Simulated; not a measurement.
# Sb2Gd2Mn2F2, a composed functional: a self-consistent calculation at fixed positions

Program: an electronic-structure code (development build), plane waves with its own PAW datasets. The cell is a known structure type with other elements put in, at an estimated volume. It was generated, and needn't be a real material.

## Input

Lengths are in Å, energies in eV and positions fractional. Keys for the starting density, mixing and convergence are left out.

```yaml
crystal:
  lattice:
    - [4.188215, 0.0, 0.0]
    - [0.0, 4.188215, 0.0]
    - [0.0, 0.0, 9.164639]
  atoms:
    - { symbol: Sb, position: [0.0, 0.5, 0.31903] }
    - { symbol: Sb, position: [0.5, 0.0, 0.68097] }
    - { symbol: Gd, position: [0.5, 0.0, 0.13954] }
    - { symbol: Gd, position: [0.0, 0.5, 0.86046] }
    - { symbol: Mn, position: [0.0, 0.0, 0.5] }
    - { symbol: Mn, position: [0.5, 0.5, 0.5] }
    - { symbol: F, position: [0.5, 0.5, 0.0] }
    - { symbol: F, position: [0.0, 0.0, 0.0] }
kpoints:
  mp_grid: { grid: [4, 4, 2], shift: [0.0, 0.0, 0.5] }
magnetization:
  spin_polarized: false
scf:
  occupations: { method: cold, width: 0.0784 }
hamiltonian:
  pseudopotentials: { kind: paw }
  xc: { exchange: r2scan, correlation: pbe }
basis:
  ecutwfc: 500
```

## Result

- Free energy: -41104.1696 eV per cell, -5138.0212 eV per atom (its zero depends on the PAW datasets)
- Energy extrapolated to zero smearing: -41104.1791 eV per cell
- Valence electrons: 110
- k-points at the start of the run: 16 (the crystal's symmetry wasn't imposed)
- Spin: not polarised

Electrons near each atom are the smooth valence density's integral over a sphere (radii in Å: Sb 1.40, Gd 1.40, Mn 1.40, F 0.96). The spheres may overlap, only waves up to 11 Å⁻¹ are summed, and the values aren't ionic charges.

| Atom | Electrons |
|---|---|
| Sb 1 | 13.32 |
| Sb 2 | 13.32 |
| Gd 3 | 15.79 |
| Gd 4 | 15.79 |
| Mn 5 | 14.34 |
| Mn 6 | 14.34 |
| F 7 | 6.78 |
| F 8 | 6.78 |

Long-wave Fourier components of the smooth valence density, as its integral over the cell times exp(-iG·r), in electrons:

| h k l | d, Å | Re | Im |
|---|---|---|---|
| 0 0 1 | 9.165 | -5.57 | 0.00 |
| 0 0 2 | 4.582 | 17.7 | 0.00 |
| 1 0 1 | 3.809 | -0.02 | -0.02 |
| 1 0 -1 | 3.809 | 0.02 | 0.02 |
| 0 1 2 | 3.091 | 0.00 | -35.2 |
| 0 1 -2 | 3.091 | 0.00 | 35.2 |
| 1 0 2 | 3.091 | -0.02 | 35.2 |
| 1 0 -2 | 3.091 | 0.02 | -35.2 |
| 0 0 3 | 3.055 | -11.3 | 0.00 |
| 1 1 0 | 2.962 | -7.13 | -0.02 |
| 1 -1 0 | 2.962 | -7.13 | -0.02 |
| 1 1 1 | 2.818 | -15.1 | -0.01 |
| 1 1 -1 | 2.818 | -15.1 | -0.01 |
| 1 -1 1 | 2.818 | -15.1 | -0.01 |

This state isn't known to be the ground state.
